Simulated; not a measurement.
# Sr2GaTaF6, r2SCAN: a self-consistent calculation at fixed positions

Program: an electronic-structure code (development build), plane waves with its own PAW datasets. The cell is a known structure type with other elements put in, then strained and with its atoms displaced. It was generated, and needn't be a real material.

## Input

Lengths are in Å, energies in eV and positions fractional. Keys for the starting density, mixing and convergence are left out.

```yaml
crystal:
  lattice:
    - [-0.012319, 5.915986, 0.008481]
    - [5.898688, -0.012319, 0.00869]
    - [2.937032, 2.945829, -4.172973]
  atoms:
    - { symbol: Sr, position: [0.743482, 0.249257, 0.503648] }
    - { symbol: Sr, position: [0.250778, 0.753618, 0.500274] }
    - { symbol: Ga, position: [0.00068, 0.988894, 0.008966] }
    - { symbol: Ta, position: [0.499519, 0.503058, 0.004582] }
    - { symbol: F, position: [0.247216, 0.248879, 0.503729] }
    - { symbol: F, position: [0.742112, 0.746318, 0.502626] }
    - { symbol: F, position: [0.243804, 0.275101, 0.984984] }
    - { symbol: F, position: [0.258608, 0.760429, 0.008189] }
    - { symbol: F, position: [0.768266, 0.739159, 0.002729] }
    - { symbol: F, position: [0.730681, 0.234386, 0.993117] }
kpoints:
  mp_grid: { grid: [4, 4, 4], shift: [0.5, 0.5, 0.5] }
magnetization:
  spin_polarized: false
scf:
  occupations: { method: cold, width: 0.0807 }
  lower_state_search: "off"
hamiltonian:
  pseudopotentials: { kind: paw }
  xc: r2scan
basis:
  ecutwfc: 500
```

## Result

- Free energy: -25705.9056 eV per cell, -2570.5906 eV per atom (its zero depends on the PAW datasets)
- Energy extrapolated to zero smearing: -25705.9028 eV per cell
- Valence electrons: 88
- k-points at the start of the run: 32
- Spin: not polarised

Electrons near each atom are the smooth valence density's integral over a sphere (radii in Å: Sr 1.40, Ga 1.40, Ta 1.40, F 0.96). The spheres may overlap, only waves up to 11 Å⁻¹ are summed, and the values aren't ionic charges.

| Atom | Electrons |
|---|---|
| Sr 1 | 7.98 |
| Sr 2 | 7.98 |
| Ga 3 | 12.37 |
| Ta 4 | 11.67 |
| F 5 | 6.77 |
| F 6 | 6.78 |
| F 7 | 6.77 |
| F 8 | 6.79 |
| F 9 | 6.78 |
| F 10 | 6.77 |

Long-wave Fourier components of the smooth valence density, as its integral over the cell times exp(-iG·r), in electrons:

| h k l | d, Å | Re | Im |
|---|---|---|---|
| 1 0 0 | 4.836 | 0.60 | -0.14 |
| 0 1 0 | 4.827 | 0.96 | 1.00 |
| 1 0 1 | 4.823 | 1.64 | -0.43 |
| 0 1 1 | 4.814 | 2.29 | 0.63 |
| 1 -1 0 | 4.186 | 19.1 | -0.80 |
| 0 0 1 | 4.181 | 19.3 | -0.03 |
| 1 1 1 | 4.168 | 19.0 | 1.13 |
| 1 -1 1 | 2.958 | 13.4 | -0.72 |
| 1 1 0 | 2.958 | 13.7 | 1.45 |
| 1 -1 -1 | 2.958 | 13.8 | -0.43 |
| 2 0 1 | 2.958 | 14.3 | -0.30 |
| 0 2 1 | 2.949 | 14.1 | 0.34 |
| 1 1 2 | 2.946 | 13.4 | -0.69 |
| 2 -1 0 | 2.526 | 6.36 | -0.85 |

This state isn't known to be the ground state.
